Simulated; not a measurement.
# Pd4Ag2In2Pb2Dy2Au2, PBE: a self-consistent calculation at fixed positions

Program: an electronic-structure code (development build), plane waves with its own PAW datasets. The cell is a stack of two films. It was generated, and needn't be a real material.

## Input

Lengths are in Å, energies in eV and positions fractional. Keys for the starting density, mixing and convergence are left out.

```yaml
crystal:
  lattice:
    - [4.41228, 0.059024, -0.006903]
    - [2.155022, -3.896109, -0.009643]
    - [-0.025791, 0.02671, 16.184136]
  atoms:
    - { symbol: Pd, position: [0.848815, 0.576284, 0.113727] }
    - { symbol: Pd, position: [0.155403, 0.928133, 0.347676] }
    - { symbol: Pd, position: [0.864436, 0.582423, 0.273612] }
    - { symbol: Pd, position: [0.197589, 0.919027, 0.04443] }
    - { symbol: Ag, position: [0.825687, 0.604811, 0.42515] }
    - { symbol: Ag, position: [0.148674, 0.958111, 0.189849] }
    - { symbol: In, position: [0.48525, 0.249368, 0.318407] }
    - { symbol: In, position: [0.501133, 0.276122, 0.080223] }
    - { symbol: Pb, position: [0.234503, 0.594779, 0.558651] }
    - { symbol: Pb, position: [0.56959, 0.904117, 0.793847] }
    - { symbol: Dy, position: [0.85372, 0.257579, 0.671793] }
    - { symbol: Dy, position: [0.207652, 0.579303, 0.907895] }
    - { symbol: Au, position: [0.538369, 0.940701, 0.602659] }
    - { symbol: Au, position: [0.915097, 0.248424, 0.849228] }
kpoints:
  mp_grid: { grid: [5, 5, 2], shift: [0.0, 0.5, 0.0] }
magnetization:
  spin_polarized: false
scf:
  occupations: { method: fermi_dirac }
  lower_state_search: "off"
hamiltonian:
  pseudopotentials: { kind: paw }
  xc: pbe
basis:
  ecutwfc: 420
```

## Result

- Free energy: -125583.8118 eV per cell, -8970.2723 eV per atom (its zero depends on the PAW datasets)
- Energy extrapolated to zero smearing: -125582.9974 eV per cell
- Valence electrons: 242
- k-points at the start of the run: 26
- Spin: not polarised

Electrons near each atom are the smooth valence density's integral over a sphere (radii in Å: Pd 1.40, Ag 1.40, In 1.40, Pb 1.40, Dy 1.40, Au 1.40). The spheres may overlap, only waves up to 11 Å⁻¹ are summed, and the values aren't ionic charges.

| Atom | Electrons |
|---|---|
| Pd 1 | 17.50 |
| Pd 2 | 17.50 |
| Pd 3 | 17.56 |
| Pd 4 | 17.61 |
| Ag 5 | 18.16 |
| Ag 6 | 18.35 |
| In 7 | 11.71 |
| In 8 | 11.78 |
| Pb 9 | 12.29 |
| Pb 10 | 12.32 |
| Dy 11 | 18.11 |
| Dy 12 | 18.16 |
| Au 13 | 18.18 |
| Au 14 | 18.21 |

Long-wave Fourier components of the smooth valence density, as its integral over the cell times exp(-iG·r), in electrons:

| h k l | d, Å | Re | Im |
|---|---|---|---|
| 0 0 1 | 16.184 | 7.77 | -19.6 |
| 0 0 2 | 8.092 | -14.0 | -4.24 |
| 0 0 3 | 5.395 | 8.03 | 5.52 |
| 0 0 4 | 4.046 | -50.1 | -31.4 |
| 0 1 0 | 3.925 | 0.93 | 14.6 |
| 1 0 0 | 3.890 | 30.3 | 0.27 |
| 0 1 -1 | 3.817 | -23.5 | -10.7 |
| 0 1 1 | 3.811 | 22.6 | -2.65 |
| 1 1 0 | 3.803 | -0.98 | -26.3 |
| 1 0 -1 | 3.783 | 23.1 | -4.38 |
| 1 0 1 | 3.781 | -0.58 | -36.9 |
| 1 1 -1 | 3.706 | 24.8 | -5.45 |
| 1 1 1 | 3.698 | 13.8 | 5.97 |
| 0 1 -2 | 3.536 | -11.9 | 34.8 |

This state isn't known to be the ground state.
